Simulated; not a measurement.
# Ag3Si3Yb3Ge2Cd2Ba, a composed functional: a self-consistent calculation at fixed positions

Program: an electronic-structure code (development build), plane waves with its own PAW datasets. The cell is a stack of two films. It was generated, and needn't be a real material.

## Input

Lengths are in Å, energies in eV and positions fractional. Keys for the starting density, mixing and convergence are left out.

```yaml
crystal:
  lattice:
    - [4.563397, 0.017728, 0.013792]
    - [0.023399, 5.99267, 0.044313]
    - [0.03777, 0.091939, 12.220312]
  atoms:
    - { symbol: Ag, position: [0.557561, 0.235025, 0.056784] }
    - { symbol: Ag, position: [0.540567, 0.309352, 0.49555] }
    - { symbol: Ag, position: [0.582778, 0.81315, 0.21285] }
    - { symbol: Si, position: [0.514664, 0.974423, 0.419748] }
    - { symbol: Si, position: [0.539297, 0.478893, 0.270384] }
    - { symbol: Si, position: [0.027766, 0.97154, 0.060168] }
    - { symbol: Yb, position: [0.038164, 0.546292, 0.065361] }
    - { symbol: Yb, position: [0.05316, 0.191431, 0.299928] }
    - { symbol: Yb, position: [0.06773, 0.664708, 0.394022] }
    - { symbol: Ge, position: [0.260506, 0.446306, 0.731477] }
    - { symbol: Ge, position: [0.800706, 0.927985, 0.944603] }
    - { symbol: Cd, position: [0.795529, 0.419747, 0.838561] }
    - { symbol: Cd, position: [0.29036, 0.949612, 0.832802] }
    - { symbol: Ba, position: [0.777484, 0.914223, 0.629447] }
kpoints:
  mp_grid: { grid: [4, 3, 2], shift: [0.5, 0.0, 0.5] }
magnetization:
  spin_polarized: false
scf:
  occupations: { method: fermi_dirac }
  lower_state_search: "off"
hamiltonian:
  pseudopotentials: { kind: paw }
  xc:
    exchange: { pbe: { weight: 1.0, kappa: 0.728, mu: 0.1914 } }
    correlation: { pbe: { weight: 1.0, beta: 0.0636 } }
basis:
  ecutwfc: 420
```

## Result

- Free energy: -96813.2077 eV per cell, -6915.2291 eV per atom (its zero depends on the PAW datasets)
- Energy extrapolated to zero smearing: -96813.0092 eV per cell
- Valence electrons: 219
- k-points at the start of the run: 12
- Spin: not polarised

Electrons near each atom are the smooth valence density's integral over a sphere (radii in Å: Ag 1.40, Si 1.40, Yb 1.40, Ge 1.40, Cd 1.40, Ba 1.40). The spheres may overlap, only waves up to 11 Å⁻¹ are summed, and the values aren't ionic charges.

| Atom | Electrons |
|---|---|
| Ag 1 | 18.15 |
| Ag 2 | 18.18 |
| Ag 3 | 18.29 |
| Si 4 | 3.57 |
| Si 5 | 3.65 |
| Si 6 | 4.36 |
| Yb 7 | 22.13 |
| Yb 8 | 22.11 |
| Yb 9 | 22.11 |
| Ge 10 | 12.70 |
| Ge 11 | 13.63 |
| Cd 12 | 18.80 |
| Cd 13 | 18.78 |
| Ba 14 | 7.43 |

Long-wave Fourier components of the smooth valence density, as its integral over the cell times exp(-iG·r), in electrons:

| h k l | d, Å | Re | Im |
|---|---|---|---|
| 0 0 1 | 12.219 | 23.5 | -19.4 |
| 0 0 2 | 6.110 | -2.16 | 30.5 |
| 0 1 0 | 5.992 | -11.8 | -9.89 |
| 0 1 1 | 5.412 | 10.7 | 1.55 |
| 0 1 -1 | 5.349 | -0.82 | 3.25 |
| 1 0 0 | 4.563 | 14.6 | 3.49 |
| 0 1 2 | 4.310 | -11.7 | 1.86 |
| 1 0 1 | 4.283 | 4.62 | 1.00 |
| 1 0 -1 | 4.266 | 2.41 | 28.2 |
| 0 1 -2 | 4.247 | -5.97 | -15.9 |
| 0 0 3 | 4.073 | -4.40 | -25.2 |
| 1 0 2 | 3.667 | 3.03 | 45.5 |
| 1 0 -2 | 3.646 | -14.3 | -6.03 |
| 1 1 0 | 3.644 | -16.2 | 20.9 |

This state isn't known to be the ground state.
